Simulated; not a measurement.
# Nd2B4C4, r2SCAN +U: a self-consistent calculation at fixed positions

Program: an electronic-structure code (development build), plane waves with its own PAW datasets. The cell is a known structure type with other elements put in, at an estimated volume. It was generated, and needn't be a real material.

## Input

Lengths are in Å, energies in eV and positions fractional. Keys for the starting density, mixing and convergence are left out.

```yaml
crystal:
  lattice:
    - [5.536846, 0.0, 0.0]
    - [0.0, 5.536846, 0.0]
    - [0.0, 0.0, 3.665488]
  atoms:
    - { symbol: Nd, position: [0.0, 0.0, 0.0] }
    - { symbol: Nd, position: [0.5, 0.5, 0.0] }
    - { symbol: B, position: [0.3626, 0.8626, 0.5] }
    - { symbol: B, position: [0.1374, 0.3626, 0.5] }
    - { symbol: B, position: [0.6374, 0.1374, 0.5] }
    - { symbol: B, position: [0.8626, 0.6374, 0.5] }
    - { symbol: C, position: [0.162, 0.662, 0.5] }
    - { symbol: C, position: [0.338, 0.162, 0.5] }
    - { symbol: C, position: [0.838, 0.338, 0.5] }
    - { symbol: C, position: [0.662, 0.838, 0.5] }
kpoints:
  mp_grid: { grid: [3, 3, 5], shift: [0.0, 0.0, 0.5] }
magnetization:
  spin_polarized: false
scf:
  occupations: { method: fermi_dirac }
hamiltonian:
  pseudopotentials: { kind: paw }
  xc: r2scan
  hubbard:
    projectors: all-electron-ortho-atomic
    sites: [{ species: Nd, l: f, u_eff: 6.71 }]
basis:
  ecutwfc: 500
```

## Result

- Free energy: -16318.0744 eV per cell, -1631.8074 eV per atom (its zero depends on the PAW datasets)
- Energy extrapolated to zero smearing: -16318.0032 eV per cell
- Valence electrons: 56
- k-points at the start of the run: 23 (the crystal's symmetry wasn't imposed)
- Spin: not polarised

Electrons near each atom are the smooth valence density's integral over a sphere (radii in Å: Nd 1.40, B 1.15, C 1.06). The spheres may overlap, only waves up to 11 Å⁻¹ are summed, and the values aren't ionic charges.

| Atom | Electrons |
|---|---|
| Nd 1 | 11.65 |
| Nd 2 | 11.65 |
| B 3 | 3.53 |
| B 4 | 3.53 |
| B 5 | 3.53 |
| B 6 | 3.53 |
| C 7 | 4.19 |
| C 8 | 4.19 |
| C 9 | 4.19 |
| C 10 | 4.19 |

Eigenvalues of the Hubbard occupation matrices (for one spin):

- Nd 1 4f: 0.00 0.00 0.01 0.01 0.02 0.74 0.98
- Nd 2 4f: 0.00 0.00 0.01 0.01 0.02 0.74 0.98

Long-wave Fourier components of the smooth valence density, as its integral over the cell times exp(-iG·r), in electrons:

| h k l | d, Å | Re | Im |
|---|---|---|---|
| 1 1 0 | 3.915 | 10.9 | 0.00 |
| 1 -1 0 | 3.915 | 10.9 | 0.00 |
| 0 0 1 | 3.666 | -2.07 | 0.00 |
| 0 2 0 | 2.768 | 6.92 | 0.00 |
| 2 0 0 | 2.768 | 6.94 | 0.00 |
| 1 1 1 | 2.676 | 15.6 | 0.00 |
| 1 1 -1 | 2.676 | 15.5 | 0.00 |
| 1 -1 1 | 2.676 | 15.5 | 0.00 |
| 1 -1 -1 | 2.676 | 15.6 | 0.00 |
| 1 2 0 | 2.476 | -3.02 | 0.00 |
| 1 -2 0 | 2.476 | 3.02 | 0.00 |
| 2 1 0 | 2.476 | 3.02 | 0.00 |
| 2 -1 0 | 2.476 | -3.02 | 0.00 |
| 0 2 1 | 2.209 | 11.4 | 0.00 |

This state isn't known to be the ground state.
